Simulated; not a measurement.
# Yb2S6La2, PBE +U: a self-consistent calculation at fixed positions

Program: an electronic-structure code (development build), plane waves with its own PAW datasets. The cell is a slab in vacuum. It was generated, and needn't be a real material.

## Input

Lengths are in Å, energies in eV and positions fractional. Keys for the starting density, mixing and convergence are left out.

```yaml
crystal:
  lattice:
    - [9.767038, 0.0, 0.0]
    - [0.026794, -6.80376, 0.0]
    - [0.0, 0.0, 19.96011136]
  atoms:
    - { symbol: Yb, position: [0.005473, 0.148337, 0.56325874] }
    - { symbol: Yb, position: [0.495036, 0.155177, 0.56630289] }
    - { symbol: S, position: [0.93538, 0.333063, 0.43215162] }
    - { symbol: S, position: [0.429685, 0.822857, 0.48804407] }
    - { symbol: S, position: [0.084729, 0.775601, 0.49776533] }
    - { symbol: S, position: [0.548009, 0.310889, 0.44297327] }
    - { symbol: S, position: [0.738391, 0.991642, 0.57415067] }
    - { symbol: S, position: [0.249997, 0.315136, 0.53614193] }
    - { symbol: La, position: [0.745652, 0.573023, 0.51160073] }
    - { symbol: La, position: [0.250659, 0.464408, 0.42584933] }
kpoints:
  mp_grid: { grid: [2, 3, 1], shift: [0.5, 0.5, 0.0] }
magnetization:
  spin_polarized: false
scf:
  occupations: { method: fermi_dirac }
hamiltonian:
  pseudopotentials: { kind: paw }
  xc: pbe
  hubbard:
    projectors: all-electron-ortho-atomic
    sites: [{ species: Yb, l: f, u_eff: 6.2 }]
efield:
  axis: 3
  dipole_correction: true
  amplitude: 0.218
basis:
  ecutwfc: 420
```

## Result

- Free energy: -45511.3316 eV per cell, -4551.1332 eV per atom (its zero depends on the PAW datasets)
- Energy extrapolated to zero smearing: -45511.1909 eV per cell
- Valence electrons: 106
- k-points at the start of the run: 3
- Spin: not polarised

Electrons near each atom are the smooth valence density's integral over a sphere (radii in Å: Yb 1.40, S 1.32, La 1.40). The spheres may overlap, only waves up to 11 Å⁻¹ are summed, and the values aren't ionic charges.

| Atom | Electrons |
|---|---|
| Yb 1 | 22.05 |
| Yb 2 | 22.14 |
| S 3 | 5.13 |
| S 4 | 5.04 |
| S 5 | 5.06 |
| S 6 | 5.18 |
| S 7 | 5.26 |
| S 8 | 5.49 |
| La 9 | 8.04 |
| La 10 | 8.23 |

Eigenvalues of the Hubbard occupation matrices (for one spin):

- Yb 1 4f: 0.99 1.00 1.00 1.00 1.00 1.00 1.00
- Yb 2 4f: 0.98 0.99 1.00 1.00 1.00 1.00 1.00

Long-wave Fourier components of the smooth valence density, as its integral over the cell times exp(-iG·r), in electrons:

| h k l | d, Å | Re | Im |
|---|---|---|---|
| 0 0 1 | 19.960 | -97.6 | 13.5 |
| 0 0 2 | 9.980 | 75.0 | -24.6 |
| 1 0 0 | 9.767 | -1.17 | -2.74 |
| 1 0 1 | 8.773 | -3.02 | 1.99 |
| 1 0 -1 | 8.773 | 5.10 | 3.07 |
| 1 0 2 | 6.980 | 5.95 | -1.23 |
| 1 0 -2 | 6.980 | -7.31 | -2.58 |
| 0 1 0 | 6.804 | 11.3 | -37.6 |
| 0 0 3 | 6.653 | -44.4 | 31.5 |
| 0 1 1 | 6.440 | 0.41 | 49.9 |
| 0 1 -1 | 6.440 | -20.4 | 17.1 |
| 0 1 2 | 5.622 | -12.6 | -50.8 |
| 0 1 -2 | 5.622 | 25.5 | 6.25 |
| 1 1 0 | 5.593 | -4.66 | 5.23 |

This state isn't known to be the ground state.
